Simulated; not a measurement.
# As4H2, a composed functional: a self-consistent calculation at fixed positions

Program: an electronic-structure code (development build), plane waves with its own PAW datasets. The cell is a crystal's, with a point defect. It was generated, and needn't be a real material.

## Input

Lengths are in Å, energies in eV and positions fractional. Keys for the starting density, mixing and convergence are left out.

```yaml
crystal:
  lattice:
    - [-2.663432, 0.034223, 2.791915]
    - [2.747362, -0.000949, 2.875845]
    - [-0.035172, 5.64057, 0.033274]
  atoms:
    - { symbol: As, position: [0.954137, 0.03914, 0.984673] }
    - { symbol: H, position: [0.541646, 0.558722, 0.468127] }
    - { symbol: As, position: [0.024274, 0.578729, 0.222978] }
    - { symbol: As, position: [0.521775, 0.012728, 0.824301] }
    - { symbol: As, position: [0.961415, 0.512319, 0.780103] }
    - { symbol: H, position: [0.516743, 0.918628, 0.313985] }
kpoints:
  mp_grid: { grid: [5, 5, 3], shift: [0.0, 0.0, 0.0] }
magnetization:
  spin_polarized: false
scf:
  occupations: { method: gaussian, width: 0.0419 }
  lower_state_search: "off"
hamiltonian:
  pseudopotentials: { kind: paw }
  xc: { exchange: { rpw86: 0.39, rpbe: 0.61 }, correlation: lyp }
total_charge: -2
basis:
  ecutwfc: 420
```

## Result

- Free energy: -19485.0056 eV per cell, -3247.5009 eV per atom (its zero depends on the PAW datasets)
- Energy extrapolated to zero smearing: -19485.0049 eV per cell
- Valence electrons: 64
- k-points at the start of the run: 38
- Spin: not polarised

Electrons near each atom are the smooth valence density's integral over a sphere (radii in Å: As 1.40, H 0.66). The spheres may overlap, only waves up to 11 Å⁻¹ are summed, and the values aren't ionic charges.

| Atom | Electrons |
|---|---|
| As 1 | 15.79 |
| H 2 | 0.60 |
| As 3 | 14.45 |
| As 4 | 15.23 |
| As 5 | 14.77 |
| H 6 | 0.63 |

Long-wave Fourier components of the smooth valence density, as its integral over the cell times exp(-iG·r), in electrons:

| h k l | d, Å | Re | Im |
|---|---|---|---|
| 0 0 1 | 5.640 | 22.4 | 11.9 |
| 0 1 0 | 3.973 | 0.97 | 3.38 |
| 1 0 0 | 3.854 | 20.5 | 6.17 |
| 0 1 -1 | 3.250 | 6.35 | -11.1 |
| 0 1 1 | 3.246 | 17.4 | 6.42 |
| 1 0 1 | 3.208 | 4.58 | -4.12 |
| 1 0 -1 | 3.156 | 15.5 | 11.2 |
| 1 1 0 | 2.833 | -17.3 | 6.13 |
| 0 0 2 | 2.820 | -14.3 | 10.7 |
| 1 -1 0 | 2.704 | -19.1 | -0.32 |
| 1 1 1 | 2.544 | 6.56 | -5.84 |
| 1 1 -1 | 2.519 | -2.77 | 10.4 |
| 1 -1 1 | 2.451 | -0.49 | -3.28 |
| 1 -1 -1 | 2.426 | 0.99 | 10.1 |

This state isn't known to be the ground state.
